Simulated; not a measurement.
# Bi4Pd2, a composed functional: a self-consistent calculation at fixed positions

Program: an electronic-structure code (development build), plane waves with its own PAW datasets. The cell is strained, with displaced atoms. It was generated, and needn't be a real material.

## Input

Lengths are in Å, energies in eV and positions fractional. Keys for the starting density, mixing and convergence are left out.

```yaml
crystal:
  lattice:
    - [-0.003684, 4.111601, 0.029617]
    - [6.487035, -2.061322, -0.053449]
    - [1.289702, -0.0396, -5.407155]
  atoms:
    - { symbol: Bi, position: [0.09483, 0.285483, 0.586368] }
    - { symbol: Bi, position: [0.859957, 0.67895, 0.345561] }
    - { symbol: Bi, position: [0.486548, 0.094109, 0.240925] }
    - { symbol: Bi, position: [0.37166, 0.832348, 0.82447] }
    - { symbol: Pd, position: [0.349062, 0.480151, 0.197178] }
    - { symbol: Pd, position: [0.723961, 0.515322, 0.773427] }
kpoints:
  mp_grid: { grid: [5, 3, 4], shift: [0.0, 0.5, 0.0] }
magnetization:
  spin_polarized: false
scf:
  occupations: { method: gaussian, width: 0.145 }
  lower_state_search: "off"
hamiltonian:
  pseudopotentials: { kind: paw }
  xc: { exchange: r2scan, correlation: pbesol }
basis:
  ecutwfc: 500
```

## Result

- Free energy: -63689.4585 eV per cell, -10614.9097 eV per atom (its zero depends on the PAW datasets)
- Energy extrapolated to zero smearing: -63689.4497 eV per cell
- Valence electrons: 96
- k-points at the start of the run: 31
- Spin: not polarised

Electrons near each atom are the smooth valence density's integral over a sphere (radii in Å: Bi 1.40, Pd 1.40). The spheres may overlap, only waves up to 11 Å⁻¹ are summed, and the values aren't ionic charges.

| Atom | Electrons |
|---|---|
| Bi 1 | 13.06 |
| Bi 2 | 13.17 |
| Bi 3 | 12.85 |
| Bi 4 | 12.84 |
| Pd 5 | 17.85 |
| Pd 6 | 17.52 |

Long-wave Fourier components of the smooth valence density, as its integral over the cell times exp(-iG·r), in electrons:

| h k l | d, Å | Re | Im |
|---|---|---|---|
| 0 1 0 | 6.299 | -23.7 | 2.54 |
| 0 0 1 | 5.399 | -3.56 | -4.23 |
| 0 1 1 | 4.687 | -3.23 | 4.93 |
| 1 0 0 | 3.910 | -12.5 | -3.53 |
| 1 -1 0 | 3.906 | 3.34 | -6.79 |
| 0 1 -1 | 3.689 | 4.11 | 8.20 |
| 1 -1 -1 | 3.305 | -8.44 | 6.39 |
| 1 0 1 | 3.262 | -24.0 | 3.33 |
| 0 2 0 | 3.150 | 9.93 | -2.81 |
| 1 0 -1 | 3.080 | -5.38 | -10.7 |
| 0 2 1 | 3.055 | -2.73 | -1.81 |
| 1 -1 1 | 3.041 | -2.27 | -7.07 |
| 1 1 0 | 2.940 | -11.4 | -8.41 |
| 1 -2 0 | 2.935 | -32.6 | 4.69 |

This state isn't known to be the ground state.
